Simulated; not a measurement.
# Pd4, r2SCAN with spin-orbit coupling: a self-consistent calculation at fixed positions

Program: an electronic-structure code (development build), plane waves with its own PAW datasets. The cell is a known structure type with other elements put in, at an estimated volume. It was generated, and needn't be a real material.

## Input

Lengths are in Å, energies in eV and positions fractional. Keys for the starting density, mixing and convergence are left out.

```yaml
crystal:
  lattice:
    - [1.374457, 2.380631, 0.0]
    - [-1.374456, 2.380631, 4.352975]
    - [2.748913, 0.0, 4.352975]
  atoms:
    - { symbol: Pd, position: [0.375, 0.2917, 0.9583], spin: 1, spin_axis: [0.5, 0.86603, 0.0] }
    - { symbol: Pd, position: [0.875, 0.7917, 0.4583], spin: 1, spin_axis: [0.5, 0.86603, 0.0] }
    - { symbol: Pd, position: [0.12495, 0.20835, 0.54165], spin: 1, spin_axis: [0.5, 0.86603, 0.0] }
    - { symbol: Pd, position: [0.62495, 0.70835, 0.04165], spin: 1, spin_axis: [0.5, 0.86603, 0.0] }
kpoints:
  mp_grid: { grid: [7, 4, 4], shift: [0.0, 0.5, 0.5] }
magnetization:
  noncollinear: true
  spin_orbit: true
scf:
  occupations: { method: gaussian, width: 0.0127 }
hamiltonian:
  pseudopotentials: { kind: paw_fr }
  xc: r2scan
basis:
  ecutwfc: 500
```

## Result

- Free energy: -27913.6580 eV per cell, -6978.4145 eV per atom (its zero depends on the PAW datasets)
- Energy extrapolated to zero smearing: -27913.6578 eV per cell
- Valence electrons: 72
- k-points at the start of the run: 56
- Spin: spinor wavefunctions
- Total spin moment of the cell: about (0.8, 1.3, 0.0) μB

Electrons near each atom are the smooth valence density's integral over a sphere (radii in Å: Pd 1.40). The spheres may overlap, only waves up to 11 Å⁻¹ are summed, and the values aren't ionic charges. The spin moments are the program's own, under a smooth weight round each atom that overlaps its neighbours', so an atom can show some of a neighbour's spin and they needn't add up to the total.

| Atom | Electrons | Spin moment (x, y, z), μB |
|---|---|---|
| Pd 1 | 17.46 | 0.18, 0.31, 0.00 |
| Pd 2 | 17.46 | 0.18, 0.31, 0.00 |
| Pd 3 | 17.46 | 0.18, 0.31, 0.00 |
| Pd 4 | 17.46 | 0.18, 0.31, 0.00 |

Long-wave Fourier components of the smooth valence density, as its integral over the cell times exp(-iG·r), in electrons:

| h k l | d, Å | Re | Im |
|---|---|---|---|
| 1 1 0 | 2.381 | -18.6 | 0.00 |
| 1 0 1 | 2.381 | -18.7 | -0.01 |
| 0 1 -1 | 2.381 | -18.6 | 0.01 |
| 0 2 2 | 2.176 | -33.4 | 0.00 |
| 1 0 -1 | 2.089 | -27.3 | 0.00 |
| 1 2 1 | 2.089 | 27.3 | 0.00 |
| 1 1 2 | 2.089 | -27.3 | -0.01 |
| 1 -1 0 | 2.089 | 27.3 | 0.01 |
| 0 0 2 | 2.089 | 27.3 | 0.01 |
| 0 2 0 | 2.089 | -27.3 | 0.01 |
| 1 -1 -2 | 1.606 | 9.94 | 0.00 |
| 1 3 2 | 1.606 | 9.94 | 0.00 |
| 1 -2 -1 | 1.606 | 9.94 | 0.00 |
| 1 2 3 | 1.606 | 9.94 | 0.00 |

This state isn't known to be the ground state.
